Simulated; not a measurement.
# PbMg2, PBE: a self-consistent calculation at fixed positions

Program: an electronic-structure code (development build), plane waves with its own PAW datasets. The cell is strained, with displaced atoms. It was generated, and needn't be a real material.

## Input

Lengths are in Å, energies in eV and positions fractional. Keys for the starting density, mixing and convergence are left out.

```yaml
crystal:
  lattice:
    - [-0.03201, 3.389817, 3.360437]
    - [3.38029, -0.025774, 3.3542]
    - [3.379253, 3.382543, -0.024737]
  atoms:
    - { symbol: Pb, position: [0.979996, 0.992353, 0.015991] }
    - { symbol: Mg, position: [0.222354, 0.244274, 0.27767] }
    - { symbol: Mg, position: [0.748334, 0.764409, 0.73581] }
kpoints:
  mp_grid: { grid: [5, 5, 5], shift: [0.5, 0.5, 0.5] }
magnetization:
  spin_polarized: false
scf:
  occupations: { method: fermi_dirac }
  lower_state_search: "off"
hamiltonian:
  pseudopotentials: { kind: paw }
  xc: pbe
basis:
  ecutwfc: 420
```

## Result

- Free energy: -15754.1298 eV per cell, -5251.3766 eV per atom (its zero depends on the PAW datasets)
- Energy extrapolated to zero smearing: -15754.1228 eV per cell
- Valence electrons: 34
- k-points at the start of the run: 63
- Spin: not polarised

Electrons near each atom are the smooth valence density's integral over a sphere (radii in Å: Pb 1.40, Mg 1.40). The spheres may overlap, only waves up to 11 Å⁻¹ are summed, and the values aren't ionic charges.

| Atom | Electrons |
|---|---|
| Pb 1 | 12.29 |
| Mg 2 | 8.88 |
| Mg 3 | 8.89 |

Long-wave Fourier components of the smooth valence density, as the integral over the cell of the density times exp(-iG·r), in electrons:

| h k l | d, Å | Re | Im |
|---|---|---|---|
| 1 0 0 | 3.930 | 10.8 | 1.32 |
| 0 1 0 | 3.920 | 10.5 | 0.43 |
| 0 0 1 | 3.919 | 7.43 | -0.87 |
| 1 1 1 | 3.881 | 9.22 | 0.69 |
| 1 0 1 | 3.399 | -6.33 | -0.53 |
| 0 1 1 | 3.396 | -6.30 | 0.59 |
| 1 1 0 | 3.369 | -6.32 | 0.51 |
| 1 -1 0 | 2.414 | 18.3 | 1.96 |
| 1 0 -1 | 2.403 | 17.8 | 2.92 |
| 0 1 -1 | 2.400 | 18.0 | 1.01 |
| 1 1 2 | 2.391 | 18.2 | -0.40 |
| 2 1 1 | 2.386 | 18.0 | 2.54 |
| 1 2 1 | 2.381 | 18.1 | 0.61 |
| 1 -1 -1 | 2.056 | 2.53 | 0.48 |

This state isn't known to be the ground state.
